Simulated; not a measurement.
# La2O2Se, r2SCAN: a self-consistent calculation at fixed positions

Program: an electronic-structure code (development build), plane waves with its own PAW datasets. The cell is a known structure type with other elements put in, at an estimated volume, with no exact symmetry. It was generated, and needn't be a real material.

## Input

Lengths are in Å, energies in eV and positions fractional. Keys for the starting density, mixing and convergence are left out.

```yaml
crystal:
  lattice:
    - [2.02654033, 3.47274786, -0.0131899]
    - [-2.11886367, 3.52605128, -0.05797114]
    - [0.07838283, -0.07191265, 6.98057367]
  atoms:
    - { symbol: La, position: [0.335007, 0.317948, 0.29718] }
    - { symbol: La, position: [0.669747, 0.675637, 0.705123] }
    - { symbol: O, position: [0.335795, 0.3318, 0.614339] }
    - { symbol: O, position: [0.663851, 0.656747, 0.385002] }
    - { symbol: Se, position: [0.995608, 0.998084, 0.996545] }
kpoints:
  mp_grid: { grid: [5, 5, 3], shift: [0.5, 0.0, 0.0] }
magnetization:
  spin_polarized: false
scf:
  occupations: { method: fermi_dirac, width: 0.1212 }
  lower_state_search: "off"
hamiltonian:
  pseudopotentials: { kind: paw }
  xc: r2scan
basis:
  ecutwfc: 500
```

## Result

- Free energy: -19156.1694 eV per cell, -3831.2339 eV per atom (its zero depends on the PAW datasets)
- Energy extrapolated to zero smearing: -19156.1694 eV per cell
- Valence electrons: 50
- k-points at the start of the run: 38
- Spin: not polarised

Electrons near each atom are the smooth valence density's integral over a sphere (radii in Å: La 1.40, O 0.95, Se 1.40). The spheres may overlap, only waves up to 11 Å⁻¹ are summed, and the values aren't ionic charges.

| Atom | Electrons |
|---|---|
| La 1 | 8.30 |
| La 2 | 8.29 |
| O 3 | 5.75 |
| O 4 | 5.75 |
| Se 5 | 15.20 |

Long-wave Fourier components of the smooth valence density, as the integral over the cell of the density times exp(-iG·r), in electrons:

| h k l | d, Å | Re | Im |
|---|---|---|---|
| 0 0 1 | 6.978 | 1.24 | 0.34 |
| 0 1 0 | 3.606 | 2.29 | -0.14 |
| 1 0 0 | 3.526 | 1.74 | 0.41 |
| 1 1 0 | 3.498 | 1.54 | 0.27 |
| 0 0 2 | 3.489 | 4.88 | 0.65 |
| 0 1 -1 | 3.242 | 19.0 | 0.08 |
| 0 1 1 | 3.166 | 14.0 | 0.65 |
| 1 0 1 | 3.157 | 14.4 | 0.73 |
| 1 1 -1 | 3.152 | 14.8 | 0.45 |
| 1 0 -1 | 3.136 | 18.1 | 0.00 |
| 1 1 1 | 3.102 | 17.1 | 0.59 |
| 0 1 -2 | 2.545 | 15.2 | -0.13 |
| 1 1 -2 | 2.495 | 7.27 | -0.18 |
| 1 0 2 | 2.490 | 7.18 | 0.49 |

This state isn't known to be the ground state.
